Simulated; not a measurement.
# NiCr2S4, a composed functional: a self-consistent calculation at fixed positions

Program: an electronic-structure code (development build), plane waves with its own PAW datasets. The cell is strained, with displaced atoms. It was generated, and needn't be a real material.

## Input

Lengths are in Å, energies in eV and positions fractional. Keys for the starting density, mixing and convergence are left out.

```yaml
crystal:
  lattice:
    - [0.019189, 3.384057, -0.064893]
    - [6.038999, 0.033328, -0.043402]
    - [-2.865442, 1.781608, -5.422565]
  atoms:
    - { symbol: Ni, position: [0.488517, 0.489541, 0.003334] }
    - { symbol: Cr, position: [0.247858, 0.784981, 0.534338] }
    - { symbol: Cr, position: [0.732053, 0.238028, 0.469115] }
    - { symbol: S, position: [0.890017, 0.499563, 0.268548] }
    - { symbol: S, position: [0.118879, 0.514994, 0.720625] }
    - { symbol: S, position: [0.350287, 0.950542, 0.251824] }
    - { symbol: S, position: [0.591281, 0.067534, 0.779394] }
kpoints:
  mp_grid: { grid: [6, 4, 4], shift: [0.5, 0.0, 0.0] }
magnetization:
  spin_polarized: false
scf:
  occupations: { method: gaussian, width: 0.0138 }
  lower_state_search: "off"
hamiltonian:
  pseudopotentials: { kind: paw }
  xc: { exchange: { rpw86: 0.6, pbe: 0.4 }, correlation: lyp }
basis:
  ecutwfc: 420
```

## Result

- Free energy: -16289.9256 eV per cell, -2327.1322 eV per atom (its zero depends on the PAW datasets)
- Energy extrapolated to zero smearing: -16289.9253 eV per cell
- Valence electrons: 70
- k-points at the start of the run: 48
- Spin: not polarised

Electrons near each atom are the smooth valence density's integral over a sphere (radii in Å: Ni 1.38, Cr 1.40, S 1.32). The spheres may overlap, only waves up to 11 Å⁻¹ are summed, and the values aren't ionic charges.

| Atom | Electrons |
|---|---|
| Ni 1 | 17.80 |
| Cr 2 | 13.56 |
| Cr 3 | 13.56 |
| S 4 | 5.55 |
| S 5 | 5.52 |
| S 6 | 5.47 |
| S 7 | 5.44 |

Long-wave Fourier components of the smooth valence density, as the integral over the cell of the density times exp(-iG·r), in electrons:

| h k l | d, Å | Re | Im |
|---|---|---|---|
| 0 0 1 | 5.408 | -7.98 | -0.21 |
| 0 1 0 | 5.347 | -13.2 | -1.40 |
| 0 1 -1 | 5.197 | -15.4 | -1.72 |
| 1 0 1 | 3.264 | -10.3 | -0.81 |
| 1 0 0 | 3.193 | -14.7 | -1.98 |
| 0 1 1 | 3.142 | -17.5 | -0.46 |
| 0 1 -2 | 3.050 | -18.7 | -2.55 |
| 0 2 -1 | 3.018 | 27.5 | -0.21 |
| 1 1 0 | 2.963 | 25.7 | 1.69 |
| 1 -1 1 | 2.938 | 26.9 | 1.64 |
| 0 0 2 | 2.704 | 20.6 | -0.33 |
| 0 2 0 | 2.674 | 3.72 | 3.37 |
| 1 1 1 | 2.655 | -9.41 | 1.82 |
| 1 -1 2 | 2.600 | 3.73 | -1.82 |

This state isn't known to be the ground state. Spin polarisation was switched off, and a magnetic state may lie much lower.
